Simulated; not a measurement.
# MgPb6Bi2, LDA with spin-orbit coupling: a self-consistent calculation at fixed positions

Program: an electronic-structure code (development build), plane waves with its own PAW datasets. The cell is a known structure type with other elements put in, then strained and with its atoms displaced. It was generated, and needn't be a real material.

## Input

Lengths are in Å, energies in eV and positions fractional. Keys for the starting density, mixing and convergence are left out.

```yaml
crystal:
  lattice:
    - [8.784604, 0.1509, -0.011308]
    - [-4.261619, 7.234188, 0.156909]
    - [-0.005728, 0.088465, 4.291304]
  atoms:
    - { symbol: Mg, position: [0.020345, 0.011088, 0.506736] }
    - { symbol: Pb, position: [0.232989, 0.006826, 0.054439] }
    - { symbol: Pb, position: [0.766364, 0.767532, 0.99707] }
    - { symbol: Pb, position: [0.988304, 0.203303, 0.984174] }
    - { symbol: Pb, position: [0.610196, 0.982456, 0.530789] }
    - { symbol: Pb, position: [0.42066, 0.410432, 0.514077] }
    - { symbol: Pb, position: [0.020015, 0.630878, 0.481223] }
    - { symbol: Bi, position: [0.324826, 0.664238, 0.984309] }
    - { symbol: Bi, position: [0.65916, 0.326351, 0.996212] }
kpoints:
  mp_grid: { grid: [3, 3, 4], shift: [0.0, 0.0, 0.5] }
magnetization:
  noncollinear: true
  spin_orbit: true
scf:
  occupations: { method: gaussian, width: 0.0193 }
hamiltonian:
  pseudopotentials: { kind: paw_fr }
  xc: lda
basis:
  ecutwfc: 420
```

## Result

- Free energy: -95987.8894 eV per cell, -10665.3210 eV per atom (its zero depends on the PAW datasets)
- Energy extrapolated to zero smearing: -95987.8890 eV per cell
- Valence electrons: 124
- k-points at the start of the run: 18
- Spin: spinor wavefunctions, with every site's spin moment under 0.01 μB

Electrons near each atom are the smooth valence density's integral over a sphere (radii in Å: Mg 1.40, Pb 1.40, Bi 1.40). The spheres may overlap, only waves up to 11 Å⁻¹ are summed, and the values aren't ionic charges.

| Atom | Electrons |
|---|---|
| Mg 1 | 9.10 |
| Pb 2 | 12.11 |
| Pb 3 | 12.07 |
| Pb 4 | 12.12 |
| Pb 5 | 11.99 |
| Pb 6 | 11.98 |
| Pb 7 | 11.99 |
| Bi 8 | 12.85 |
| Bi 9 | 12.83 |

Long-wave Fourier components of the smooth valence density, as its integral over the cell times exp(-iG·r), in electrons:

| h k l | d, Å | Re | Im |
|---|---|---|---|
| 1 0 0 | 7.644 | 2.82 | -0.50 |
| 1 -1 0 | 7.411 | 6.74 | -0.71 |
| 0 1 0 | 7.302 | 7.00 | 2.70 |
| 2 -1 0 | 4.390 | 5.33 | -2.22 |
| 1 1 0 | 4.322 | 14.5 | 5.19 |
| 0 0 1 | 4.288 | 12.9 | 1.09 |
| 1 -2 0 | 4.195 | 10.1 | 8.66 |
| 2 0 0 | 3.822 | 4.37 | -5.32 |
| 1 0 1 | 3.770 | -3.95 | -1.28 |
| 0 1 1 | 3.767 | 1.05 | -3.81 |
| 1 -1 -1 | 3.751 | 5.21 | 0.59 |
| 1 0 -1 | 3.711 | 2.89 | 4.22 |
| 2 -2 0 | 3.705 | 1.06 | -1.26 |
| 1 -1 1 | 3.674 | -7.52 | 0.60 |

This state isn't known to be the ground state.
